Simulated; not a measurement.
# AgCl, PBE: a self-consistent calculation at fixed positions

Program: an electronic-structure code (development build), plane waves with its own PAW datasets. The cell is a known structure type with other elements put in, then strained and with its atoms displaced. It was generated, and needn't be a real material.

## Input

Lengths are in Å, energies in eV and positions fractional. Keys for the starting density, mixing and convergence are left out.

```yaml
crystal:
  lattice:
    - [0.067353, 2.798291, 2.650991]
    - [2.919229, 0.061167, 2.657178]
    - [2.909532, 2.79478, 0.070864]
  atoms:
    - { symbol: Ag, position: [0.585102, 0.466725, 0.491448] }
    - { symbol: Cl, position: [0.030974, 0.01387, 0.980479] }
kpoints:
  mp_grid: { grid: [6, 6, 6], shift: [0.0, 0.0, 0.0] }
magnetization:
  spin_polarized: false
scf:
  occupations: { method: methfessel_paxton, width: 0.0283 }
  lower_state_search: "off"
hamiltonian:
  pseudopotentials: { kind: paw }
  xc: pbe
basis:
  ecutwfc: 420
```

## Result

- Free energy: -8670.8342 eV per cell, -4335.4171 eV per atom (its zero depends on the PAW datasets)
- Energy extrapolated to zero smearing: -8670.8342 eV per cell
- Valence electrons: 26
- k-points at the start of the run: 112
- Spin: not polarised

Electrons near each atom are the smooth valence density's integral over a sphere (radii in Å: Ag 1.40, Cl 1.28). The spheres may overlap, only waves up to 11 Å⁻¹ are summed, and the values aren't ionic charges.

| Atom | Electrons |
|---|---|
| Ag 1 | 17.91 |
| Cl 2 | 6.23 |

Long-wave Fourier components of the smooth valence density, as its integral over the cell times exp(-iG·r), in electrons:

| h k l | d, Å | Re | Im |
|---|---|---|---|
| 1 1 1 | 3.251 | -9.02 | 2.98 |
| 0 1 0 | 3.156 | -9.09 | -3.05 |
| 1 0 0 | 3.150 | -7.60 | 5.96 |
| 0 0 1 | 3.138 | -9.35 | -0.24 |
| 0 1 1 | 2.879 | 15.1 | 3.31 |
| 1 0 1 | 2.765 | 13.6 | -5.75 |
| 1 1 0 | 2.617 | 13.5 | -4.43 |
| 1 1 2 | 2.014 | 9.75 | -1.90 |
| 1 -1 0 | 1.975 | 7.42 | -5.77 |
| 1 2 1 | 1.964 | 9.50 | -0.83 |
| 2 1 1 | 1.924 | 6.67 | -6.20 |
| 1 0 -1 | 1.911 | 7.70 | -4.76 |
| 0 1 -1 | 1.879 | 8.71 | 0.97 |
| 1 2 2 | 1.742 | -6.11 | -0.02 |

This state isn't known to be the ground state.
